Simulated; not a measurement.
# NiSnF6, r2SCAN: a self-consistent calculation at fixed positions

Program: an electronic-structure code (development build), plane waves with its own PAW datasets. The cell is strained, with displaced atoms. It was generated, and needn't be a real material.

## Input

Lengths are in Å, energies in eV and positions fractional. Keys for the starting density, mixing and convergence are left out.

```yaml
crystal:
  lattice:
    - [2.509136, 4.391106, -0.036781]
    - [-2.538055, 4.407802, -0.014822]
    - [-2.547968, 1.4483, 4.531908]
  atoms:
    - { symbol: Ni, position: [0.510753, 0.990652, 0.504416] }
    - { symbol: Sn, position: [0.988198, 0.998237, 0.003797] }
    - { symbol: F, position: [0.41931, 0.546025, 0.265945] }
    - { symbol: F, position: [0.045891, 0.156605, 0.2515] }
    - { symbol: F, position: [0.801815, 0.752726, 0.261661] }
    - { symbol: F, position: [0.56441, 0.459167, 0.737718] }
    - { symbol: F, position: [0.981065, 0.83464, 0.754466] }
    - { symbol: F, position: [0.196719, 0.221438, 0.776941] }
kpoints:
  mp_grid: { grid: [4, 5, 4], shift: [0.0, 0.0, 0.0] }
magnetization:
  spin_polarized: false
scf:
  occupations: { method: tetrahedron }
  lower_state_search: "off"
hamiltonian:
  pseudopotentials: { kind: paw }
  xc: r2scan
basis:
  ecutwfc: 500
```

## Result

- Free energy: -16741.0605 eV per cell, -2092.6326 eV per atom (its zero depends on the PAW datasets)
- Valence electrons: 74
- k-points at the start of the run: 42
- Spin: not polarised

Electrons near each atom are the smooth valence density's integral over a sphere (radii in Å: Ni 1.38, Sn 1.40, F 0.96). The spheres may overlap, only waves up to 11 Å⁻¹ are summed, and the values aren't ionic charges.

| Atom | Electrons |
|---|---|
| Ni 1 | 16.63 |
| Sn 2 | 13.05 |
| F 3 | 6.73 |
| F 4 | 6.75 |
| F 5 | 6.72 |
| F 6 | 6.73 |
| F 7 | 6.76 |
| F 8 | 6.73 |

Long-wave Fourier components of the smooth valence density, as the integral over the cell of the density times exp(-iG·r), in electrons:

| h k l | d, Å | Re | Im |
|---|---|---|---|
| 0 0 1 | 4.529 | -5.44 | 0.11 |
| 1 1 0 | 4.200 | 0.12 | 0.16 |
| 0 1 1 | 4.180 | 1.25 | -1.31 |
| 1 0 0 | 4.140 | -0.11 | 0.12 |
| 1 0 -1 | 3.695 | 21.3 | -0.89 |
| 0 1 0 | 3.685 | 19.6 | 1.39 |
| 1 1 1 | 3.673 | 18.0 | 0.73 |
| 1 1 -1 | 2.704 | 22.3 | -0.44 |
| 0 1 2 | 2.689 | 23.6 | -0.52 |
| 1 0 1 | 2.664 | 23.9 | -1.92 |
| 1 2 1 | 2.543 | 4.38 | 0.80 |
| 2 1 0 | 2.528 | 5.99 | -1.33 |
| 1 -1 -1 | 2.523 | 7.72 | -0.42 |
| 1 0 -2 | 2.321 | -10.7 | 0.94 |

This state isn't known to be the ground state. Spin polarisation was switched off, and a magnetic state may lie much lower.
